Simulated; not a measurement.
# Sb4Os2Nd2, a composed functional: a self-consistent calculation at fixed positions

Program: an electronic-structure code (development build), plane waves with its own PAW datasets. The cell is a known structure type with other elements put in, at an estimated volume. It was generated, and needn't be a real material.

## Input

Lengths are in Å, energies in eV and positions fractional. Keys for the starting density, mixing and convergence are left out.

```yaml
crystal:
  lattice:
    - [4.397355, 0.0, 0.0]
    - [0.0, 4.397355, 0.0]
    - [0.0, 0.0, 9.610103]
  atoms:
    - { symbol: Sb, position: [0.75, 0.25, 0.5] }
    - { symbol: Sb, position: [0.25, 0.75, 0.5] }
    - { symbol: Os, position: [0.75, 0.25, 0.0] }
    - { symbol: Os, position: [0.25, 0.75, 0.0] }
    - { symbol: Nd, position: [0.25, 0.25, 0.2546] }
    - { symbol: Nd, position: [0.75, 0.75, 0.7454] }
    - { symbol: Sb, position: [0.25, 0.25, 0.6545] }
    - { symbol: Sb, position: [0.75, 0.75, 0.3455] }
kpoints:
  mp_grid: { grid: [4, 4, 2], shift: [0.5, 0.5, 0.0] }
magnetization:
  spin_polarized: false
scf:
  occupations: { method: fermi_dirac }
  lower_state_search: "off"
hamiltonian:
  pseudopotentials: { kind: paw }
  xc: { exchange: rpbe, correlation: lda }
basis:
  ecutwfc: 420
```

## Result

- Free energy: -63982.5099 eV per cell, -7997.8137 eV per atom (its zero depends on the PAW datasets)
- Energy extrapolated to zero smearing: -63981.9841 eV per cell
- Valence electrons: 120
- k-points at the start of the run: 6
- Spin: not polarised

Electrons near each atom are the smooth valence density's integral over a sphere (radii in Å: Sb 1.40, Os 1.40, Nd 1.40). The spheres may overlap, only waves up to 11 Å⁻¹ are summed, and the values aren't ionic charges.

| Atom | Electrons |
|---|---|
| Sb 1 | 13.68 |
| Sb 2 | 13.68 |
| Os 3 | 14.37 |
| Os 4 | 14.37 |
| Nd 5 | 11.68 |
| Nd 6 | 11.68 |
| Sb 7 | 13.54 |
| Sb 8 | 13.54 |

Long-wave Fourier components of the smooth valence density, as its integral over the cell times exp(-iG·r), in electrons:

| h k l | d, Å | Re | Im |
|---|---|---|---|
| 0 0 1 | 9.610 | -14.5 | 0.00 |
| 0 0 2 | 4.805 | 20.5 | 0.00 |
| 0 1 1 | 3.999 | 0.23 | 0.00 |
| 0 1 -1 | 3.999 | -0.23 | 0.00 |
| 1 0 1 | 3.999 | 0.23 | 0.00 |
| 1 0 -1 | 3.999 | -0.23 | 0.00 |
| 0 1 2 | 3.244 | -16.7 | 0.00 |
| 0 1 -2 | 3.244 | 16.7 | 0.00 |
| 1 0 2 | 3.244 | -16.7 | 0.00 |
| 1 0 -2 | 3.244 | 16.7 | 0.00 |
| 0 0 3 | 3.203 | 20.1 | 0.00 |
| 1 1 0 | 3.109 | 5.03 | 0.00 |
| 1 -1 0 | 3.109 | -5.03 | 0.00 |
| 1 1 1 | 2.958 | 10.6 | 0.00 |

This state isn't known to be the ground state.
